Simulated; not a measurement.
# C2O2N4H8, PBE: a self-consistent calculation at fixed positions

Program: an electronic-structure code (development build), plane waves with its own PAW datasets. The cell matches entry 2003112 of the Crystallography Open Database, at 1.022 times its volume per atom.

## Input

Lengths are in Å, energies in eV and positions fractional. Keys for the starting density, mixing and convergence are left out.

```yaml
crystal:
  lattice:
    - [5.62972, 0.0, 0.0]
    - [0.0, 5.62972, 0.0]
    - [0.0, 0.0, 4.728905]
  atoms:
    - { symbol: C, position: [0.0, 0.5, 0.3283] }
    - { symbol: C, position: [0.5, 0.0, 0.6717] }
    - { symbol: O, position: [0.0, 0.5, 0.5963] }
    - { symbol: O, position: [0.5, 0.0, 0.4037] }
    - { symbol: "N", position: [0.1447, 0.6447, 0.1784] }
    - { symbol: "N", position: [0.6447, 0.8553, 0.8216] }
    - { symbol: "N", position: [0.8553, 0.3553, 0.1784] }
    - { symbol: "N", position: [0.3553, 0.1447, 0.8216] }
    - { symbol: H, position: [0.2552, 0.7552, 0.2845] }
    - { symbol: H, position: [0.7552, 0.7448, 0.7155] }
    - { symbol: H, position: [0.7448, 0.2448, 0.2845] }
    - { symbol: H, position: [0.2448, 0.2552, 0.7155] }
    - { symbol: H, position: [0.1428, 0.6428, 0.9661] }
    - { symbol: H, position: [0.6428, 0.8572, 0.0339] }
    - { symbol: H, position: [0.8572, 0.3572, 0.9661] }
    - { symbol: H, position: [0.3572, 0.1428, 0.0339] }
kpoints:
  mp_grid: { grid: [3, 3, 4], shift: [0.5, 0.5, 0.5] }
magnetization:
  spin_polarized: false
scf:
  occupations: { method: cold, width: 0.0405 }
  lower_state_search: "off"
hamiltonian:
  pseudopotentials: { kind: paw }
  xc: pbe
basis:
  ecutwfc: 420
```

## Result

- Free energy: -3303.1891 eV per cell, -206.4493 eV per atom (its zero depends on the PAW datasets)
- Energy extrapolated to zero smearing: -3303.1891 eV per cell
- Valence electrons: 48
- k-points at the start of the run: 6
- Spin: not polarised

Electrons near each atom are the smooth valence density's integral over a sphere (radii in Å: C 1.06, O 0.95, N 1.02, H 0.66). The spheres may overlap, only waves up to 11 Å⁻¹ are summed, and the values aren't ionic charges.

| Atom | Electrons |
|---|---|
| C 1 | 5.53 |
| C 2 | 5.53 |
| O 3 | 5.96 |
| O 4 | 5.96 |
| N 5 | 5.64 |
| N 6 | 5.64 |
| N 7 | 5.64 |
| N 8 | 5.64 |
| H 9 | 0.95 |
| H 10 | 0.95 |
| H 11 | 0.95 |
| H 12 | 0.95 |
| H 13 | 0.97 |
| H 14 | 0.97 |
| H 15 | 0.97 |
| H 16 | 0.97 |

Long-wave Fourier components of the smooth valence density, as its integral over the cell times exp(-iG·r), in electrons:

| h k l | d, Å | Re | Im |
|---|---|---|---|
| 0 0 1 | 4.729 | -1.83 | 0.00 |
| 1 1 0 | 3.981 | -22.7 | 0.00 |
| 1 -1 0 | 3.981 | -22.7 | 0.00 |
| 0 1 1 | 3.621 | 0.00 | 6.96 |
| 0 1 -1 | 3.621 | 0.00 | -6.96 |
| 1 0 1 | 3.621 | 0.00 | -6.96 |
| 1 0 -1 | 3.621 | 0.00 | 6.96 |
| 1 1 1 | 3.045 | 6.37 | -9.76 |
| 1 1 -1 | 3.045 | 6.37 | 9.76 |
| 1 -1 1 | 3.045 | 6.37 | 9.76 |
| 1 -1 -1 | 3.045 | 6.37 | -9.76 |
| 0 2 0 | 2.815 | 6.76 | 0.00 |
| 2 0 0 | 2.815 | 6.76 | 0.00 |
| 1 2 0 | 2.518 | -10.4 | 0.00 |

This state isn't known to be the ground state.
